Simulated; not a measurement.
# Na8Cl7S, PBE: a self-consistent calculation at fixed positions

Program: an electronic-structure code (development build), plane waves with its own PAW datasets. The cell is a crystal's, with a point defect. It was generated, and needn't be a real material.

## Input

Lengths are in Å, energies in eV and positions fractional. Keys for the starting density, mixing and convergence are left out.

```yaml
crystal:
  lattice:
    - [0.0, 5.62957246, 5.62957246]
    - [5.62957246, 0.0, 5.62957246]
    - [5.62957246, 5.62957246, 0.0]
  atoms:
    - { symbol: Na, position: [0.0, 0.0, 0.0] }
    - { symbol: Na, position: [0.0, 0.0, 0.5] }
    - { symbol: Na, position: [0.0, 0.5, 0.0] }
    - { symbol: Na, position: [0.0, 0.5, 0.5] }
    - { symbol: Na, position: [0.5, 0.0, 0.0] }
    - { symbol: Na, position: [0.5, 0.0, 0.5] }
    - { symbol: Na, position: [0.5, 0.5, 0.0] }
    - { symbol: Na, position: [0.5, 0.5, 0.5] }
    - { symbol: Cl, position: [0.25, 0.25, 0.25] }
    - { symbol: Cl, position: [0.25, 0.25, 0.75] }
    - { symbol: Cl, position: [0.25, 0.75, 0.25] }
    - { symbol: Cl, position: [0.25, 0.75, 0.75] }
    - { symbol: Cl, position: [0.75, 0.25, 0.25] }
    - { symbol: Cl, position: [0.75, 0.25, 0.75] }
    - { symbol: Cl, position: [0.75, 0.75, 0.25] }
    - { symbol: S, position: [0.75, 0.75, 0.75], spin: 1.0 }
kpoints:
  mp_grid: { grid: [3, 3, 3], shift: [0.0, 0.0, 0.0] }
magnetization:
  spin_polarized: true
scf:
  occupations: { method: fermi_dirac }
hamiltonian:
  pseudopotentials: { kind: paw }
  xc: pbe
basis:
  ecutwfc: 420
```

## Result

- Free energy: -20375.6750 eV per cell, -1273.4797 eV per atom (its zero depends on the PAW datasets)
- Energy extrapolated to zero smearing: -20375.5959 eV per cell
- Valence electrons: 127
- k-points at the start of the run: 4
- Spin: collinear
- Total spin moment of the cell: about 1.0 μB

Electrons near each atom are the smooth valence density's integral over a sphere (radii in Å: Na 1.40, Cl 1.28, S 1.32). The spheres may overlap, only waves up to 11 Å⁻¹ are summed, and the values aren't ionic charges. The spin moments are the program's own, from other spheres that don't overlap.

| Atom | Electrons | Spin moment, μB |
|---|---|---|
| Na 1 | 8.26 | 0.00 |
| Na 2 | 8.27 | 0.00 |
| Na 3 | 8.27 | 0.00 |
| Na 4 | 8.27 | 0.00 |
| Na 5 | 8.27 | 0.00 |
| Na 6 | 8.27 | 0.00 |
| Na 7 | 8.27 | 0.00 |
| Na 8 | 8.26 | 0.00 |
| Cl 9 | 6.25 | 0.00 |
| Cl 10 | 6.25 | 0.02 |
| Cl 11 | 6.25 | 0.02 |
| Cl 12 | 6.25 | 0.02 |
| Cl 13 | 6.25 | 0.02 |
| Cl 14 | 6.25 | 0.02 |
| Cl 15 | 6.25 | 0.02 |
| S 16 | 5.12 | 0.63 |

Long-wave Fourier components of the smooth valence density, as its integral over the cell times exp(-iG·r), in electrons:

| h k l | d, Å | Re | Im |
|---|---|---|---|
| 0 0 1 | 6.500 | 0.00 | -1.00 |
| 0 1 0 | 6.500 | 0.00 | -1.00 |
| 1 0 0 | 6.500 | 0.00 | -1.00 |
| 1 1 1 | 6.500 | 0.00 | 1.00 |
| 0 1 1 | 5.630 | 1.00 | 0.00 |
| 1 0 1 | 5.630 | 1.00 | 0.00 |
| 1 1 0 | 5.630 | 1.00 | 0.00 |
| 0 1 -1 | 3.981 | -1.01 | 0.00 |
| 1 0 -1 | 3.981 | -1.01 | 0.00 |
| 1 1 2 | 3.981 | -1.01 | 0.00 |
| 1 2 1 | 3.981 | -1.01 | 0.00 |
| 1 -1 0 | 3.981 | -1.01 | 0.00 |
| 2 1 1 | 3.981 | -1.01 | 0.00 |
| 1 1 -1 | 3.395 | 0.00 | -0.99 |

This state isn't known to be the ground state.
